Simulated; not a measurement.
# YbF2Pr2, a composed functional: a self-consistent calculation at fixed positions

Program: an electronic-structure code (development build), plane waves with its own PAW datasets. The cell is a known structure type with other elements put in, at an estimated volume. It was generated, and needn't be a real material.

## Input

Lengths are in Å, energies in eV and positions fractional. Keys for the starting density, mixing and convergence are left out.

```yaml
crystal:
  lattice:
    - [2.21804305, 3.84176185, 0.0]
    - [-2.21804305, 3.84176185, 0.0]
    - [0.0, 0.0, 7.50387307]
  atoms:
    - { symbol: Yb, position: [0.0, 0.0, 0.0] }
    - { symbol: F, position: [0.33333, 0.33334, 0.2585] }
    - { symbol: F, position: [0.66667, 0.66666, 0.7415] }
    - { symbol: Pr, position: [0.33333, 0.33334, 0.6323] }
    - { symbol: Pr, position: [0.66667, 0.66666, 0.3677] }
kpoints:
  mp_grid: { grid: [5, 5, 3], shift: [0.0, 0.0, 0.0] }
magnetization:
  spin_polarized: false
scf:
  occupations: { method: fermi_dirac }
  lower_state_search: "off"
hamiltonian:
  pseudopotentials: { kind: paw }
  xc: { exchange: rpbe, correlation: pbe }
basis:
  ecutwfc: 420
```

## Result

- Free energy: -29317.5154 eV per cell, -5863.5031 eV per atom (its zero depends on the PAW datasets)
- Energy extrapolated to zero smearing: -29317.0021 eV per cell
- Valence electrons: 64
- k-points at the start of the run: 12
- Spin: not polarised

Electrons near each atom are the smooth valence density's integral over a sphere (radii in Å: Yb 1.40, F 0.96, Pr 1.40). The spheres may overlap, only waves up to 11 Å⁻¹ are summed, and the values aren't ionic charges.

| Atom | Electrons |
|---|---|
| Yb 1 | 21.96 |
| F 2 | 6.66 |
| F 3 | 6.66 |
| Pr 4 | 10.50 |
| Pr 5 | 10.50 |

Long-wave Fourier components of the smooth valence density, as its integral over the cell times exp(-iG·r), in electrons:

| h k l | d, Å | Re | Im |
|---|---|---|---|
| 0 0 1 | 7.504 | 6.44 | 0.00 |
| 1 0 0 | 3.842 | 5.16 | 0.00 |
| 0 1 0 | 3.842 | 5.16 | 0.00 |
| 1 1 0 | 3.842 | 5.16 | 0.00 |
| 0 0 2 | 3.752 | 5.47 | 0.00 |
| 1 0 1 | 3.420 | 20.8 | 0.00 |
| 1 0 -1 | 3.420 | 23.8 | 0.00 |
| 0 1 1 | 3.420 | 20.8 | 0.00 |
| 0 1 -1 | 3.420 | 23.8 | 0.00 |
| 1 1 1 | 3.420 | 23.8 | 0.00 |
| 1 1 -1 | 3.420 | 20.8 | 0.00 |
| 0 1 2 | 2.684 | 13.6 | 0.00 |
| 0 1 -2 | 2.684 | 28.2 | 0.00 |
| 1 0 2 | 2.684 | 13.6 | 0.00 |

This state isn't known to be the ground state.
